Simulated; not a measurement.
# Ga2, r2SCAN: a self-consistent calculation at fixed positions

Program: an electronic-structure code (development build), plane waves with its own PAW datasets. The cell is a known structure type with other elements put in, at an estimated volume. It was generated, and needn't be a real material.

## Input

Lengths are in Å, energies in eV and positions fractional. Keys for the starting density, mixing and convergence are left out.

```yaml
crystal:
  lattice:
    - [0.0, 2.804961, 2.804961]
    - [2.804961, 0.0, 2.804961]
    - [2.804961, 2.804961, 0.0]
  atoms:
    - { symbol: Ga, position: [0.0, 0.0, 0.0] }
    - { symbol: Ga, position: [0.25, 0.25, 0.25] }
kpoints:
  mp_grid: { grid: [6, 6, 6], shift: [0.0, 0.0, 0.0] }
magnetization:
  spin_polarized: false
scf:
  occupations: { method: fermi_dirac, width: 0.0143 }
  lower_state_search: "off"
hamiltonian:
  pseudopotentials: { kind: paw }
  xc: r2scan
basis:
  ecutwfc: 500
```

## Result

- Free energy: -7579.8278 eV per cell, -3789.9139 eV per atom (its zero depends on the PAW datasets)
- Energy extrapolated to zero smearing: -7579.8273 eV per cell
- Valence electrons: 26
- k-points at the start of the run: 16
- Spin: not polarised

Electrons near each atom are the smooth valence density's integral over a sphere (radii in Å: Ga 1.40). The spheres may overlap, only waves up to 11 Å⁻¹ are summed, and the values aren't ionic charges.

| Atom | Electrons |
|---|---|
| Ga 1 | 12.12 |
| Ga 2 | 12.12 |

Long-wave Fourier components of the smooth valence density, as its integral over the cell times exp(-iG·r), in electrons:

| h k l | d, Å | Re | Im |
|---|---|---|---|
| 0 0 1 | 3.239 | 9.43 | -9.43 |
| 0 1 0 | 3.239 | 9.43 | -9.43 |
| 1 0 0 | 3.239 | 9.43 | -9.43 |
| 1 1 1 | 3.239 | 9.43 | 9.43 |
| 0 1 -1 | 1.983 | 13.8 | 0.00 |
| 1 0 -1 | 1.983 | 13.8 | 0.00 |
| 1 1 2 | 1.983 | 13.8 | 0.00 |
| 1 2 1 | 1.983 | 13.8 | 0.00 |
| 1 -1 0 | 1.983 | 13.8 | 0.00 |
| 2 1 1 | 1.983 | 13.8 | 0.00 |
| 0 1 2 | 1.692 | 5.99 | 5.99 |
| 0 2 1 | 1.692 | 5.99 | 5.99 |
| 1 0 2 | 1.692 | 5.99 | 5.99 |
| 1 1 -1 | 1.692 | 5.99 | -5.99 |

This state isn't known to be the ground state.
